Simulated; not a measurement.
# Sc3SnB, a composed functional: a self-consistent calculation at fixed positions

Program: an electronic-structure code (development build), plane waves with its own PAW datasets. The cell matches entry 1511324 of the Crystallography Open Database, at 0.990 times its volume per atom.

## Input

Lengths are in Å, energies in eV and positions fractional. Keys for the starting density, mixing and convergence are left out.

```yaml
crystal:
  lattice:
    - [4.55496, 0.0, 0.0]
    - [0.0, 4.55496, 0.0]
    - [0.0, 0.0, 4.55496]
  atoms:
    - { symbol: Sc, position: [0.0, 0.5, 0.5] }
    - { symbol: Sc, position: [0.5, 0.0, 0.5] }
    - { symbol: Sc, position: [0.5, 0.5, 0.0] }
    - { symbol: Sn, position: [0.0, 0.0, 0.0] }
    - { symbol: B, position: [0.5, 0.5, 0.5] }
kpoints:
  mp_grid: { grid: [2, 2, 2], shift: [0, 0, 0] }
magnetization:
  spin_polarized: false
scf:
  occupations: { method: fermi_dirac, width: 0.0284 }
hamiltonian:
  pseudopotentials: { kind: paw }
  xc:
    exchange: pbe
    correlation: pbe
    exx: { coeff: 0.2, omega: 0.322 }
basis:
  ecutwfc: 420
```

## Result

The hybrid ran on the mesh above. Its free energy and density were then corrected to a 4×4×4 mesh, by adding the change that a PBE run showed between the two meshes.

- Free energy: -12594.4894 eV per cell, -2518.8979 eV per atom (its zero depends on the PAW datasets)
- Valence electrons: 50
- k-points at the start of the run: 4
- Spin: not polarised

Electrons near each atom are the smooth valence density's integral over a sphere (radii in Å: Sc 1.40, Sn 1.40, B 1.15). The spheres may overlap, only waves up to 11 Å⁻¹ are summed, and the values aren't ionic charges.

| Atom | Electrons |
|---|---|
| Sc 1 | 9.65 |
| Sc 2 | 9.65 |
| Sc 3 | 9.65 |
| Sn 4 | 12.36 |
| B 5 | 3.08 |

Long-wave Fourier components of the smooth valence density, as its integral over the cell times exp(-iG·r), in electrons:

| h k l | d, Å | Re | Im |
|---|---|---|---|
| 0 0 1 | 4.555 | 0.11 | 0.00 |
| 0 1 0 | 4.555 | 0.11 | 0.00 |
| 1 0 0 | 4.555 | 0.11 | 0.00 |
| 0 1 1 | 3.221 | 3.83 | 0.00 |
| 0 1 -1 | 3.221 | 3.83 | 0.00 |
| 1 0 1 | 3.221 | 3.83 | 0.00 |
| 1 0 -1 | 3.221 | 3.83 | 0.00 |
| 1 1 0 | 3.221 | 3.83 | 0.00 |
| 1 -1 0 | 3.221 | 3.83 | 0.00 |
| 1 1 1 | 2.630 | 22.7 | 0.00 |
| 1 1 -1 | 2.630 | 22.7 | 0.00 |
| 1 -1 1 | 2.630 | 22.7 | 0.00 |
| 1 -1 -1 | 2.630 | 22.7 | 0.00 |
| 0 0 2 | 2.277 | 21.2 | 0.00 |

This state isn't known to be the ground state.
